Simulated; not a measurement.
# P7Ni8Hf3, a composed functional: a self-consistent calculation at fixed positions

Program: an electronic-structure code (development build), plane waves with its own PAW datasets. The system is an isolated atom, molecule or cluster in a periodic box.

## Input

Lengths are in Å, energies in eV and positions fractional. Keys for the starting density, mixing and convergence are left out.

```yaml
crystal:
  lattice:
    - [17.813364, 0.0, 0.0]
    - [0.0, 18.514727, 0.0]
    - [0.0, 0.0, 18.475034]
  atoms:
    - { symbol: P, position: [0.518793321, 0.565488126, 0.316870858] }
    - { symbol: Ni, position: [0.388396401, 0.526790636, 0.299609177] }
    - { symbol: P, position: [0.45067227, 0.701033151, 0.444933562] }
    - { symbol: Ni, position: [0.327126932, 0.663104072, 0.427868451] }
    - { symbol: P, position: [0.561533952, 0.385901349, 0.382355825] }
    - { symbol: Ni, position: [0.438234648, 0.346425511, 0.361662227] }
    - { symbol: Ni, position: [0.68926197, 0.575260713, 0.539219199] }
    - { symbol: P, position: [0.500472288, 0.521312813, 0.507082648] }
    - { symbol: Ni, position: [0.371869211, 0.484803375, 0.495665183] }
    - { symbol: Hf, position: [0.59992598, 0.511812237, 0.412800386] }
    - { symbol: P, position: [0.433014056, 0.65374745, 0.633582094] }
    - { symbol: Ni, position: [0.31073803, 0.6167443, 0.624658102] }
    - { symbol: Hf, position: [0.534456838, 0.650756154, 0.542423997] }
    - { symbol: P, position: [0.551337973, 0.33484446, 0.576045089] }
    - { symbol: Ni, position: [0.412284963, 0.298966849, 0.558646836] }
    - { symbol: P, position: [0.480140142, 0.474534872, 0.700390823] }
    - { symbol: Ni, position: [0.351906061, 0.437720382, 0.686076988] }
    - { symbol: Hf, position: [0.582583608, 0.467538719, 0.602114901] }
kpoints:
  mp_grid: { grid: [1, 1, 1], shift: [0.0, 0.0, 0.0] }
magnetization:
  spin_polarized: false
scf:
  occupations: { method: fermi_dirac, width: 0.0141 }
  lower_state_search: "off"
hamiltonian:
  pseudopotentials: { kind: paw }
  xc: { exchange: rpw86, correlation: pbe }
basis:
  ecutwfc: 420
```

## Result

- Free energy: -99667.5356 eV per cell, -5537.0853 eV per atom (its zero depends on the PAW datasets)
- Energy extrapolated to zero smearing: -99667.4973 eV per cell
- Valence electrons: 257
- k-points at the start of the run: 1
- Spin: not polarised

Electrons near each atom are the smooth valence density's integral over a sphere (radii in Å: P 1.39, Ni 1.38, Hf 1.40). The spheres may overlap, only waves up to 11 Å⁻¹ are summed, and the values aren't ionic charges.

| Atom | Electrons |
|---|---|
| P 1 | 4.19 |
| Ni 2 | 16.94 |
| P 3 | 4.22 |
| Ni 4 | 17.02 |
| P 5 | 4.22 |
| Ni 6 | 17.01 |
| Ni 7 | 17.11 |
| P 8 | 4.73 |
| Ni 9 | 16.95 |
| Hf 10 | 23.99 |
| P 11 | 4.27 |
| Ni 12 | 17.05 |
| Hf 13 | 23.95 |
| P 14 | 4.10 |
| Ni 15 | 16.89 |
| P 16 | 4.15 |
| Ni 17 | 16.97 |
| Hf 18 | 23.90 |

Long-wave Fourier components of the smooth valence density, as its integral over the cell times exp(-iG·r), in electrons:

| h k l | d, Å | Re | Im |
|---|---|---|---|
| 0 1 0 | 18.515 | -196 | 18.7 |
| 0 0 1 | 18.475 | -196 | 10.9 |
| 1 0 0 | 17.813 | -191 | -37.3 |
| 0 1 1 | 13.078 | 145 | -28.4 |
| 0 1 -1 | 13.078 | 145 | -12.8 |
| 1 1 0 | 12.837 | 144 | 14.9 |
| 1 -1 0 | 12.837 | 143 | 22.3 |
| 1 0 1 | 12.823 | 147 | 14.2 |
| 1 0 -1 | 12.823 | 143 | 18.8 |
| 1 1 1 | 10.542 | -107 | 1.31 |
| 1 1 -1 | 10.542 | -103 | 8.61 |
| 1 -1 1 | 10.542 | -110 | -4.84 |
| 1 -1 -1 | 10.542 | -103 | -13.7 |
| 0 2 0 | 9.257 | 73.3 | -29.4 |

This state isn't known to be the ground state.
